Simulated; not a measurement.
# BaMoP2O8, r2SCAN: a self-consistent calculation at fixed positions

Program: an electronic-structure code (development build), plane waves with its own PAW datasets. The cell is strained, with displaced atoms. It was generated, and needn't be a real material.

## Input

Lengths are in Å, energies in eV and positions fractional. Keys for the starting density, mixing and convergence are left out.

```yaml
crystal:
  lattice:
    - [4.115444, 2.641197, 0.004266]
    - [4.111298, -2.634745, 0.001266]
    - [0.647041, -0.003918, -7.80443]
  atoms:
    - { symbol: Ba, position: [0.97405, 0.002928, 0.006067] }
    - { symbol: Mo, position: [0.98673, 0.998347, 0.499985] }
    - { symbol: P, position: [0.640571, 0.619434, 0.694727] }
    - { symbol: P, position: [0.380962, 0.364822, 0.278139] }
    - { symbol: O, position: [0.267547, 0.790186, 0.697942] }
    - { symbol: O, position: [0.238982, 0.709598, 0.314812] }
    - { symbol: O, position: [0.717049, 0.243693, 0.326223] }
    - { symbol: O, position: [0.779867, 0.278236, 0.682683] }
    - { symbol: O, position: [0.744648, 0.766689, 0.571271] }
    - { symbol: O, position: [0.252597, 0.253029, 0.438111] }
    - { symbol: O, position: [0.68911, 0.688395, 0.901077] }
    - { symbol: O, position: [0.29064, 0.318092, 0.110001] }
kpoints:
  mp_grid: { grid: [4, 4, 3], shift: [0.5, 0.5, 0.5] }
magnetization:
  spin_polarized: false
scf:
  occupations: { method: fermi_dirac }
  lower_state_search: "off"
hamiltonian:
  pseudopotentials: { kind: paw }
  xc: r2scan
basis:
  ecutwfc: 500
```

## Result

- Free energy: -17005.8739 eV per cell, -1417.1562 eV per atom (its zero depends on the PAW datasets)
- Energy extrapolated to zero smearing: -17005.7375 eV per cell
- Valence electrons: 82
- k-points at the start of the run: 24
- Spin: not polarised

Electrons near each atom are the smooth valence density's integral over a sphere (radii in Å: Ba 1.40, Mo 1.40, P 1.39, O 0.95). The spheres may overlap, only waves up to 11 Å⁻¹ are summed, and the values aren't ionic charges.

| Atom | Electrons |
|---|---|
| Ba 1 | 7.32 |
| Mo 2 | 12.98 |
| P 3 | 9.55 |
| P 4 | 9.87 |
| O 5 | 5.84 |
| O 6 | 5.93 |
| O 7 | 5.98 |
| O 8 | 6.00 |
| O 9 | 6.18 |
| O 10 | 5.94 |
| O 11 | 5.71 |
| O 12 | 5.93 |

Long-wave Fourier components of the smooth valence density, as the integral over the cell of the density times exp(-iG·r), in electrons:

| h k l | d, Å | Re | Im |
|---|---|---|---|
| 0 0 1 | 7.805 | -16.9 | -0.16 |
| 1 0 0 | 4.440 | 8.03 | 1.53 |
| 0 1 0 | 4.433 | 7.46 | -0.34 |
| 1 1 0 | 4.099 | 15.9 | 1.07 |
| 1 0 1 | 3.933 | -19.3 | -0.06 |
| 0 1 1 | 3.932 | -20.1 | 2.54 |
| 0 0 2 | 3.902 | 5.95 | -0.57 |
| 1 0 -1 | 3.789 | 7.52 | -1.39 |
| 0 1 -1 | 3.782 | 6.38 | -0.66 |
| 1 1 1 | 3.758 | 5.60 | -0.76 |
| 1 1 -1 | 3.513 | -21.8 | -0.49 |
| 0 1 2 | 2.997 | 11.7 | -1.39 |
| 1 0 2 | 2.996 | 11.5 | 1.30 |
| 1 1 2 | 2.950 | -7.95 | 2.93 |

This state isn't known to be the ground state.
